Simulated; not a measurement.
# Rh3B2Lu, a composed functional: a self-consistent calculation at fixed positions

Program: an electronic-structure code (development build), plane waves with its own PAW datasets. The cell is a known structure type with other elements put in, at an estimated volume. It was generated, and needn't be a real material.

## Input

Lengths are in Å, energies in eV and positions fractional. Keys for the starting density, mixing and convergence are left out.

```yaml
crystal:
  lattice:
    - [5.320517, 0.0, 0.0]
    - [-2.660258, 4.607706, 0.0]
    - [0.0, 0.0, 3.047836]
  atoms:
    - { symbol: Rh, position: [0.5, 0.0, 0.5], spin: 1.0 }
    - { symbol: Rh, position: [0.5, 0.5, 0.5], spin: 1.0 }
    - { symbol: Rh, position: [0.0, 0.5, 0.5], spin: 1.0 }
    - { symbol: B, position: [0.3333, 0.6667, 0.0] }
    - { symbol: B, position: [0.6666, 0.3333, 0.0] }
    - { symbol: Lu, position: [0.0, 0.0, 0.0] }
kpoints:
  mp_grid: { grid: [4, 4, 6], shift: [0, 0, 0] }
magnetization:
  spin_polarized: true
scf:
  occupations: { method: fermi_dirac, width: 0.0481 }
hamiltonian:
  pseudopotentials: { kind: paw }
  xc:
    exchange: pbe
    correlation: pbe
    exx: { coeff: 0.357, omega: 0.203 }
basis:
  ecutwfc: 420
```

## Result

- Free energy: -34266.5464 eV per cell, -5711.0911 eV per atom (its zero depends on the PAW datasets)
- Energy extrapolated to zero smearing: -34266.5446 eV per cell
- Valence electrons: 82
- k-points at the start of the run: 28
- Spin: collinear
- Total spin moment of the cell: about 0.6 μB

Electrons near each atom are the smooth valence density's integral over a sphere (radii in Å: Rh 1.40, B 1.15, Lu 1.40). The spheres may overlap, only waves up to 11 Å⁻¹ are summed, and the values aren't ionic charges. The spin moments are the program's own, from other spheres that don't overlap.

| Atom | Electrons | Spin moment, μB |
|---|---|---|
| Rh 1 | 16.87 | 0.18 |
| Rh 2 | 16.87 | 0.18 |
| Rh 3 | 16.87 | 0.18 |
| B 4 | 3.13 | 0.00 |
| B 5 | 3.13 | 0.00 |
| Lu 6 | 22.87 | 0.00 |

Long-wave Fourier components of the smooth valence density, as its integral over the cell times exp(-iG·r), in electrons:

| h k l | d, Å | Re | Im |
|---|---|---|---|
| 0 1 0 | 4.608 | 4.80 | 0.00 |
| 1 0 0 | 4.608 | 4.80 | 0.00 |
| 1 -1 0 | 4.608 | 4.80 | 0.00 |
| 0 0 1 | 3.048 | -12.5 | 0.00 |
| 1 1 0 | 2.660 | 8.27 | 0.00 |
| 1 -2 0 | 2.660 | 8.27 | 0.00 |
| 2 -1 0 | 2.660 | 8.27 | 0.00 |
| 0 1 1 | 2.542 | 23.6 | 0.00 |
| 0 1 -1 | 2.542 | 23.6 | 0.00 |
| 1 0 1 | 2.542 | 23.6 | 0.00 |
| 1 0 -1 | 2.542 | 23.6 | 0.00 |
| 1 -1 1 | 2.542 | 23.6 | 0.00 |
| 1 -1 -1 | 2.542 | 23.6 | 0.00 |
| 0 2 0 | 2.304 | 37.8 | 0.00 |

This state isn't known to be the ground state.
